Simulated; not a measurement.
# CaAu2B2, r2SCAN: a self-consistent calculation at fixed positions

Program: an electronic-structure code (development build), plane waves with its own PAW datasets. The cell is a known structure type with other elements put in, then strained and with its atoms displaced. It was generated, and needn't be a real material.

## Input

Lengths are in Å, energies in eV and positions fractional. Keys for the starting density, mixing and convergence are left out.

```yaml
crystal:
  lattice:
    - [-0.014004, 4.153129, 0.000134]
    - [4.135796, -0.014004, -0.007158]
    - [2.06916, 2.069408, -4.780455]
  atoms:
    - { symbol: Ca, position: [0.028974, 0.014255, 0.997185] }
    - { symbol: Au, position: [0.735376, 0.245175, 0.475894] }
    - { symbol: Au, position: [0.264626, 0.734379, 0.509561] }
    - { symbol: B, position: [0.324754, 0.388065, 0.272486] }
    - { symbol: B, position: [0.583078, 0.557229, 0.753575] }
kpoints:
  mp_grid: { grid: [5, 5, 4], shift: [0.5, 0.0, 0.0] }
magnetization:
  spin_polarized: false
scf:
  occupations: { method: fermi_dirac }
  lower_state_search: "off"
hamiltonian:
  pseudopotentials: { kind: paw }
  xc: r2scan
basis:
  ecutwfc: 500
```

## Result

- Free energy: -28460.3405 eV per cell, -5692.0681 eV per atom (its zero depends on the PAW datasets)
- Energy extrapolated to zero smearing: -28460.3082 eV per cell
- Valence electrons: 54
- k-points at the start of the run: 51
- Spin: not polarised

Electrons near each atom are the smooth valence density's integral over a sphere (radii in Å: Ca 1.40, Au 1.40, B 1.15). The spheres may overlap, only waves up to 11 Å⁻¹ are summed, and the values aren't ionic charges.

| Atom | Electrons |
|---|---|
| Ca 1 | 8.45 |
| Au 2 | 18.07 |
| Au 3 | 18.08 |
| B 4 | 2.52 |
| B 5 | 2.47 |

Long-wave Fourier components of the smooth valence density, as its integral over the cell times exp(-iG·r), in electrons:

| h k l | d, Å | Re | Im |
|---|---|---|---|
| 0 0 1 | 4.777 | -23.4 | -1.26 |
| 1 0 0 | 3.809 | 1.62 | -1.93 |
| 1 0 1 | 3.809 | 9.61 | -1.37 |
| 0 1 1 | 3.800 | 2.98 | -0.86 |
| 0 1 0 | 3.791 | 2.59 | -1.21 |
| 1 -1 0 | 2.941 | -14.9 | 1.27 |
| 1 1 1 | 2.921 | -15.0 | -2.95 |
| 0 1 2 | 2.527 | 9.80 | 0.29 |
| 1 0 -1 | 2.527 | 5.60 | -0.44 |
| 1 0 2 | 2.527 | 0.17 | -1.05 |
| 0 1 -1 | 2.519 | 8.35 | -0.22 |
| 1 -1 -1 | 2.507 | 23.4 | -2.80 |
| 1 -1 1 | 2.501 | 24.0 | -0.73 |
| 1 1 2 | 2.494 | 22.4 | 1.58 |

This state isn't known to be the ground state.
